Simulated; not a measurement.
# Bi3AsS3, a composed functional: a self-consistent calculation at fixed positions

Program: an electronic-structure code (development build), plane waves with its own PAW datasets. The cell is a known structure type with other elements put in, at an estimated volume. It was generated, and needn't be a real material.

## Input

Lengths are in Å, energies in eV and positions fractional. Keys for the starting density, mixing and convergence are left out.

```yaml
crystal:
  lattice:
    - [6.149299, 0.0, 0.0]
    - [-1.681559, 5.914912, 0.0]
    - [-1.681559, -2.226246, 5.479969]
  atoms:
    - { symbol: Bi, position: [0.9957, 0.9957, 0.6088] }
    - { symbol: Bi, position: [0.6088, 0.9957, 0.9957] }
    - { symbol: Bi, position: [0.9957, 0.6088, 0.9957] }
    - { symbol: As, position: [0.4458, 0.4458, 0.4458] }
    - { symbol: S, position: [0.431, 0.431, 0.067] }
    - { symbol: S, position: [0.067, 0.431, 0.431] }
    - { symbol: S, position: [0.431, 0.067, 0.431] }
kpoints:
  mp_grid: { grid: [2, 2, 2], shift: [0, 0, 0] }
magnetization:
  spin_polarized: false
scf:
  occupations: { method: fermi_dirac, width: 0.0119 }
hamiltonian:
  pseudopotentials: { kind: paw }
  xc: { preset: r2scan0, exx: 0.192 }
basis:
  ecutwfc: 500
```

## Result

The hybrid ran on the mesh above. Its free energy and density were then corrected to a 4×4×4 mesh, by adding the change that an r2SCAN run showed between the two meshes.

- Free energy: -44805.7199 eV per cell, -6400.8171 eV per atom (its zero depends on the PAW datasets)
- Valence electrons: 78
- k-points at the start of the run: 4
- Spin: not polarised

Electrons near each atom are the smooth valence density's integral over a sphere (radii in Å: Bi 1.40, As 1.40, S 1.32). The spheres may overlap, only waves up to 11 Å⁻¹ are summed, and the values aren't ionic charges.

| Atom | Electrons |
|---|---|
| Bi 1 | 12.55 |
| Bi 2 | 12.55 |
| Bi 3 | 12.55 |
| As 4 | 14.11 |
| S 5 | 5.22 |
| S 6 | 5.22 |
| S 7 | 5.22 |

Long-wave Fourier components of the smooth valence density, as its integral over the cell times exp(-iG·r), in electrons:

| h k l | d, Å | Re | Im |
|---|---|---|---|
| 0 0 1 | 5.480 | -1.74 | -1.99 |
| 1 0 0 | 5.480 | -1.74 | -1.99 |
| 0 1 0 | 5.480 | -1.74 | -1.99 |
| 0 1 -1 | 4.907 | 5.31 | 0.00 |
| 1 -1 0 | 4.907 | 5.31 | 0.00 |
| 1 0 -1 | 4.907 | 5.31 | 0.00 |
| 1 -1 1 | 3.656 | -24.7 | 2.27 |
| 1 1 -1 | 3.656 | -24.7 | 2.27 |
| 1 -1 -1 | 3.656 | -24.7 | -2.27 |
| 0 1 1 | 3.303 | -0.89 | 19.8 |
| 1 0 1 | 3.303 | -0.89 | 19.8 |
| 1 1 0 | 3.303 | -0.89 | 19.8 |
| 0 1 -2 | 2.932 | -8.28 | 11.8 |
| 1 0 -2 | 2.932 | -8.28 | 11.8 |

This state isn't known to be the ground state.
